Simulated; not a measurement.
# C3O2H4, BLYP: a self-consistent calculation at fixed positions

Program: an electronic-structure code (development build), plane waves with its own PAW datasets. The system is an isolated atom, molecule or cluster in a periodic box.

## Input

Lengths are in Å, energies in eV and positions fractional. Keys for the starting density, mixing and convergence are left out.

```yaml
crystal:
  lattice:
    - [10.952986, 0.0, 0.0]
    - [0.0, 8.992695, 0.0]
    - [0.0, 0.0, 9.678141]
  atoms:
    - { symbol: C, position: [0.585651509, 0.452867771, 0.456445474] }
    - { symbol: O, position: [0.493567211, 0.43140117, 0.365386356] }
    - { symbol: C, position: [0.379749457, 0.500976504, 0.429185865] }
    - { symbol: O, position: [0.431559541, 0.583143468, 0.558433522] }
    - { symbol: C, position: [0.554682847, 0.521853965, 0.55963382] }
    - { symbol: H, position: [0.679279427, 0.390633483, 0.43726282] }
    - { symbol: H, position: [0.320720573, 0.441846067, 0.444336657] }
    - { symbol: H, position: [0.366425201, 0.609366517, 0.362967212] }
    - { symbol: H, position: [0.620504792, 0.56460526, 0.637032788] }
kpoints:
  mp_grid: { grid: [1, 1, 1], shift: [0.0, 0.0, 0.0] }
magnetization:
  spin_polarized: false
scf:
  occupations: { method: fixed }
  lower_state_search: "off"
hamiltonian:
  pseudopotentials: { kind: paw }
  xc: blyp
basis:
  ecutwfc: 420
```

## Result

- Free energy: -1952.1829 eV per cell, -216.9092 eV per atom (its zero depends on the PAW datasets)
- Valence electrons: 28
- k-points at the start of the run: 1
- Spin: not polarised

Electrons near each atom are the smooth valence density's integral over a sphere (radii in Å: C 1.06, O 0.95, H 0.66). The spheres may overlap, only waves up to 11 Å⁻¹ are summed, and the values aren't ionic charges.

| Atom | Electrons |
|---|---|
| C 1 | 5.11 |
| O 2 | 5.92 |
| C 3 | 4.59 |
| O 4 | 5.77 |
| C 5 | 4.92 |
| H 6 | 0.76 |
| H 7 | 1.25 |
| H 8 | 0.79 |
| H 9 | 0.84 |

Long-wave Fourier components of the smooth valence density, as its integral over the cell times exp(-iG·r), in electrons:

| h k l | d, Å | Re | Im |
|---|---|---|---|
| 1 0 0 | 10.953 | -23.1 | -2.11 |
| 0 0 1 | 9.678 | -22.8 | -4.16 |
| 0 1 0 | 8.993 | -24.5 | 0.00 |
| 1 0 1 | 7.253 | 17.5 | 5.05 |
| 1 0 -1 | 7.253 | 19.9 | -1.66 |
| 1 1 0 | 6.950 | 22.2 | 1.80 |
| 1 -1 0 | 6.950 | 18.3 | 1.83 |
| 0 1 1 | 6.588 | 16.5 | 3.23 |
| 0 1 -1 | 6.588 | 23.4 | -4.05 |
| 1 1 1 | 5.645 | -13.8 | -4.13 |
| 1 1 -1 | 5.645 | -22.3 | 2.18 |
| 1 -1 1 | 5.645 | -16.7 | -4.71 |
| 1 -1 -1 | 5.645 | -12.7 | 0.77 |
| 2 0 0 | 5.476 | 12.5 | 2.81 |

This state isn't known to be the ground state.
